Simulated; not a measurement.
# Pb2V2O6, r2SCAN: a self-consistent calculation at fixed positions

Program: an electronic-structure code (development build), plane waves with its own PAW datasets. The cell matches entry 4004043 of the Crystallography Open Database, at 0.998 times its volume per atom.

## Input

Lengths are in Å, energies in eV and positions fractional. Keys for the starting density, mixing and convergence are left out.

```yaml
crystal:
  lattice:
    - [3.80470892, 3.80470892, 0.0]
    - [3.80470892, -3.80470892, 0.0]
    - [0.0, 0.0, 4.69510361]
  atoms:
    - { symbol: Pb, position: [0.0, 0.0, 0.0] }
    - { symbol: Pb, position: [0.5, 0.5, 0.0] }
    - { symbol: V, position: [0.0, 0.5, 0.5674] }
    - { symbol: V, position: [0.5, 0.0, 0.5674] }
    - { symbol: O, position: [0.0, 0.5, 0.2102] }
    - { symbol: O, position: [0.5, 0.0, 0.2102] }
    - { symbol: O, position: [0.25, 0.25, 0.6915] }
    - { symbol: O, position: [0.75, 0.75, 0.6915] }
    - { symbol: O, position: [0.25, 0.75, 0.6915] }
    - { symbol: O, position: [0.75, 0.25, 0.6915] }
kpoints:
  mp_grid: { grid: [4, 4, 4], shift: [0.0, 0.0, 0.5] }
magnetization:
  spin_polarized: true
scf:
  occupations: { method: fermi_dirac }
hamiltonian:
  pseudopotentials: { kind: paw }
  xc: r2scan
basis:
  ecutwfc: 500
```

## Result

- Free energy: -33092.9757 eV per cell, -3309.2976 eV per atom (its zero depends on the PAW datasets)
- Energy extrapolated to zero smearing: -33092.9735 eV per cell
- Valence electrons: 90
- k-points at the start of the run: 32 (the crystal's symmetry wasn't imposed)
- Spin: collinear
- Total spin moment of the cell: about 0.0 μB

Electrons near each atom are the smooth valence density's integral over a sphere (radii in Å: Pb 1.40, V 1.40, O 0.95). The spheres may overlap, only waves up to 11 Å⁻¹ are summed, and the values aren't ionic charges. The spin moments are the program's own, from other spheres that don't overlap.

| Atom | Electrons | Spin moment, μB |
|---|---|---|
| Pb 1 | 11.90 | 0.00 |
| Pb 2 | 11.90 | 0.00 |
| V 3 | 13.31 | -0.71 |
| V 4 | 13.31 | 0.71 |
| O 5 | 5.70 | 0.08 |
| O 6 | 5.70 | -0.08 |
| O 7 | 5.74 | 0.00 |
| O 8 | 5.74 | 0.00 |
| O 9 | 5.74 | 0.00 |
| O 10 | 5.74 | 0.00 |

Long-wave Fourier components of the smooth valence density, as its integral over the cell times exp(-iG·r), in electrons:

| h k l | d, Å | Re | Im |
|---|---|---|---|
| 0 0 1 | 4.695 | -3.37 | 18.1 |
| 1 1 0 | 3.805 | -10.5 | 0.00 |
| 1 -1 0 | 3.805 | -10.5 | 0.00 |
| 1 1 1 | 2.956 | 27.4 | 1.91 |
| 1 1 -1 | 2.956 | 27.4 | -1.91 |
| 1 -1 1 | 2.956 | 27.4 | 1.91 |
| 1 -1 -1 | 2.956 | 27.4 | -1.91 |
| 0 2 0 | 2.690 | 19.9 | 0.00 |
| 2 0 0 | 2.690 | 19.9 | 0.00 |
| 0 0 2 | 2.348 | 2.63 | -23.8 |
| 0 2 1 | 2.334 | 5.89 | -15.5 |
| 0 2 -1 | 2.334 | 5.89 | 15.5 |
| 2 0 1 | 2.334 | 5.89 | -15.5 |
| 2 0 -1 | 2.334 | 5.89 | 15.5 |

This state isn't known to be the ground state.
